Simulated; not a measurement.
# Ga2F2Zn2Sb2, PBE: a self-consistent calculation at fixed positions

Program: an electronic-structure code (development build), plane waves with its own PAW datasets. The cell is a known structure type with other elements put in, then strained and with its atoms displaced. It was generated, and needn't be a real material.

## Input

Lengths are in Å, energies in eV and positions fractional. Keys for the starting density, mixing and convergence are left out.

```yaml
crystal:
  lattice:
    - [4.061723, -0.035718, -0.000914]
    - [-0.035718, 4.057015, -0.021072]
    - [-0.002014, -0.046428, 8.998428]
  atoms:
    - { symbol: Ga, position: [0.748387, 0.743584, 0.348308] }
    - { symbol: Ga, position: [0.257252, 0.251751, 0.651016] }
    - { symbol: F, position: [0.252334, 0.740147, 0.497715] }
    - { symbol: F, position: [0.752811, 0.252495, 0.493377] }
    - { symbol: Zn, position: [0.257051, 0.751336, 0.998881] }
    - { symbol: Zn, position: [0.755807, 0.254016, 0.005004] }
    - { symbol: Sb, position: [0.251576, 0.254273, 0.160853] }
    - { symbol: Sb, position: [0.740903, 0.755475, 0.835025] }
kpoints:
  mp_grid: { grid: [5, 5, 2], shift: [0.5, 0.0, 0.0] }
magnetization:
  spin_polarized: false
scf:
  occupations: { method: fermi_dirac }
  lower_state_search: "off"
hamiltonian:
  pseudopotentials: { kind: paw }
  xc: pbe
basis:
  ecutwfc: 420
```

## Result

- Free energy: -28788.3595 eV per cell, -3598.5449 eV per atom (its zero depends on the PAW datasets)
- Energy extrapolated to zero smearing: -28788.3152 eV per cell
- Valence electrons: 94
- k-points at the start of the run: 26
- Spin: not polarised

Electrons near each atom are the smooth valence density's integral over a sphere (radii in Å: Ga 1.40, F 0.96, Zn 1.40, Sb 1.40). The spheres may overlap, only waves up to 11 Å⁻¹ are summed, and the values aren't ionic charges.

| Atom | Electrons |
|---|---|
| Ga 1 | 11.51 |
| Ga 2 | 11.49 |
| F 3 | 6.62 |
| F 4 | 6.62 |
| Zn 5 | 11.68 |
| Zn 6 | 11.68 |
| Sb 7 | 13.37 |
| Sb 8 | 13.33 |

Long-wave Fourier components of the smooth valence density, as its integral over the cell times exp(-iG·r), in electrons:

| h k l | d, Å | Re | Im |
|---|---|---|---|
| 0 0 1 | 8.998 | 9.37 | -0.51 |
| 0 0 2 | 4.499 | 15.0 | -0.08 |
| 1 0 0 | 4.061 | -1.36 | -0.01 |
| 0 1 0 | 4.056 | -1.09 | -0.02 |
| 0 1 -1 | 3.712 | 2.61 | -0.98 |
| 1 0 -1 | 3.703 | 0.74 | 0.52 |
| 1 0 1 | 3.701 | -1.01 | -0.93 |
| 0 1 1 | 3.684 | -1.30 | 0.62 |
| 0 1 -2 | 3.028 | 32.9 | -0.70 |
| 1 0 -2 | 3.015 | 32.9 | -0.43 |
| 1 0 2 | 3.014 | -32.1 | -0.61 |
| 0 0 3 | 2.999 | 5.50 | -2.11 |
| 0 1 2 | 2.997 | -33.5 | -0.23 |
| 1 -1 0 | 2.896 | 7.62 | 1.18 |

This state isn't known to be the ground state.
